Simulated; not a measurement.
# Na4Hg4, a composed functional: a self-consistent calculation at fixed positions

Program: an electronic-structure code (development build), plane waves with its own PAW datasets. The cell matches entry 2310235 of the Crystallography Open Database, at 0.986 times its volume per atom.

## Input

Lengths are in Å, energies in eV and positions fractional. Keys for the starting density, mixing and convergence are left out.

```yaml
crystal:
  lattice:
    - [3.577848, 5.36926, 0.0]
    - [3.577848, -5.36926, 0.0]
    - [0.0, 0.0, -5.185143]
  atoms:
    - { symbol: Na, position: [0.368, 0.632, 0.75] }
    - { symbol: Na, position: [0.632, 0.368, 0.25] }
    - { symbol: Hg, position: [0.3, 0.124, 0.75] }
    - { symbol: Hg, position: [0.7, 0.876, 0.25] }
    - { symbol: Hg, position: [0.124, 0.3, 0.25] }
    - { symbol: Hg, position: [0.876, 0.7, 0.75] }
    - { symbol: Na, position: [0.814, 0.186, 0.75] }
    - { symbol: Na, position: [0.186, 0.814, 0.25] }
kpoints:
  mp_grid: { grid: [3, 3, 4], shift: [0.0, 0.0, 0.0] }
magnetization:
  spin_polarized: false
scf:
  occupations: { method: fermi_dirac, width: 0.0154 }
  lower_state_search: "off"
hamiltonian:
  pseudopotentials: { kind: paw }
  xc: { exchange: { pbe: 0.19, rpbe: 0.81 }, correlation: pbe }
basis:
  ecutwfc: 420
```

## Result

- Free energy: -61257.1957 eV per cell, -7657.1495 eV per atom (its zero depends on the PAW datasets)
- Energy extrapolated to zero smearing: -61257.1911 eV per cell
- Valence electrons: 116
- k-points at the start of the run: 12
- Spin: not polarised

Electrons near each atom are the smooth valence density's integral over a sphere (radii in Å: Na 1.40, Hg 1.40). The spheres may overlap, only waves up to 11 Å⁻¹ are summed, and the values aren't ionic charges.

| Atom | Electrons |
|---|---|
| Na 1 | 8.28 |
| Na 2 | 8.28 |
| Hg 3 | 18.57 |
| Hg 4 | 18.57 |
| Hg 5 | 18.57 |
| Hg 6 | 18.57 |
| Na 7 | 8.30 |
| Na 8 | 8.30 |

Long-wave Fourier components of the smooth valence density, as its integral over the cell times exp(-iG·r), in electrons:

| h k l | d, Å | Re | Im |
|---|---|---|---|
| 0 1 0 | 5.955 | 9.53 | 0.00 |
| 1 0 0 | 5.955 | 9.53 | 0.00 |
| 1 -1 0 | 5.369 | 18.2 | 0.00 |
| 0 1 1 | 3.910 | -4.80 | 0.00 |
| 0 1 -1 | 3.910 | 4.80 | 0.00 |
| 1 0 1 | 3.910 | 4.80 | 0.00 |
| 1 0 -1 | 3.910 | -4.80 | 0.00 |
| 1 -1 1 | 3.730 | 27.5 | 0.00 |
| 1 -1 -1 | 3.730 | -27.5 | 0.00 |
| 1 1 0 | 3.578 | -22.3 | 0.00 |
| 1 -2 0 | 3.201 | -3.12 | 0.00 |
| 2 -1 0 | 3.201 | -3.12 | 0.00 |
| 0 2 0 | 2.977 | -30.1 | 0.00 |
| 2 0 0 | 2.977 | -30.1 | 0.00 |

This state isn't known to be the ground state.
